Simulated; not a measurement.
# NClSr2, a composed functional: a self-consistent calculation at fixed positions

Program: an electronic-structure code (development build), plane waves with its own PAW datasets. The cell is strained, with displaced atoms. It was generated, and needn't be a real material.

## Input

Lengths are in Å, energies in eV and positions fractional. Keys for the starting density, mixing and convergence are left out.

```yaml
crystal:
  lattice:
    - [1.966997, 3.306083, 0.035627]
    - [-1.882665, 3.257394, 0.001932]
    - [0.032251, -2.14898, 6.709511]
  atoms:
    - { symbol: "N", position: [0.470761, 0.491106, 0.476904] }
    - { symbol: Cl, position: [0.020373, 0.010046, 0.008299] }
    - { symbol: Sr, position: [0.193842, 0.249451, 0.678263] }
    - { symbol: Sr, position: [0.747784, 0.821436, 0.327517] }
kpoints:
  mp_grid: { grid: [5, 6, 3], shift: [0.0, 0.0, 0.5] }
magnetization:
  spin_polarized: false
scf:
  occupations: { method: fermi_dirac }
  lower_state_search: "off"
hamiltonian:
  pseudopotentials: { kind: paw }
  xc: { exchange: b88, correlation: vwn5 }
basis:
  ecutwfc: 420
```

## Result

- Free energy: -8700.0852 eV per cell, -2175.0213 eV per atom (its zero depends on the PAW datasets)
- Energy extrapolated to zero smearing: -8700.0851 eV per cell
- Valence electrons: 32
- k-points at the start of the run: 46
- Spin: not polarised

Electrons near each atom are the smooth valence density's integral over a sphere (radii in Å: N 1.02, Cl 1.28, Sr 1.40). The spheres may overlap, only waves up to 11 Å⁻¹ are summed, and the values aren't ionic charges.

| Atom | Electrons |
|---|---|
| N 1 | 4.88 |
| Cl 2 | 6.31 |
| Sr 3 | 8.19 |
| Sr 4 | 8.32 |

Long-wave Fourier components of the smooth valence density, as its integral over the cell times exp(-iG·r), in electrons:

| h k l | d, Å | Re | Im |
|---|---|---|---|
| 0 0 1 | 6.721 | -6.19 | -0.95 |
| 0 0 2 | 3.361 | 1.68 | 0.96 |
| 1 0 0 | 3.323 | 1.85 | -0.92 |
| 0 1 0 | 3.236 | 2.23 | -0.96 |
| 1 1 -1 | 3.232 | 0.73 | -0.98 |
| 1 0 -1 | 3.165 | -1.69 | -2.06 |
| 0 1 -1 | 3.131 | -1.81 | 1.56 |
| 1 1 0 | 3.130 | -1.69 | 0.53 |
| 1 0 1 | 2.821 | 13.5 | 1.67 |
| 0 1 1 | 2.740 | 12.7 | -1.21 |
| 1 1 -2 | 2.736 | 13.7 | -0.42 |
| 1 1 1 | 2.559 | 5.60 | -2.08 |
| 0 1 -2 | 2.558 | 4.64 | -0.12 |
| 1 0 -2 | 2.554 | 4.81 | 1.35 |

This state isn't known to be the ground state.
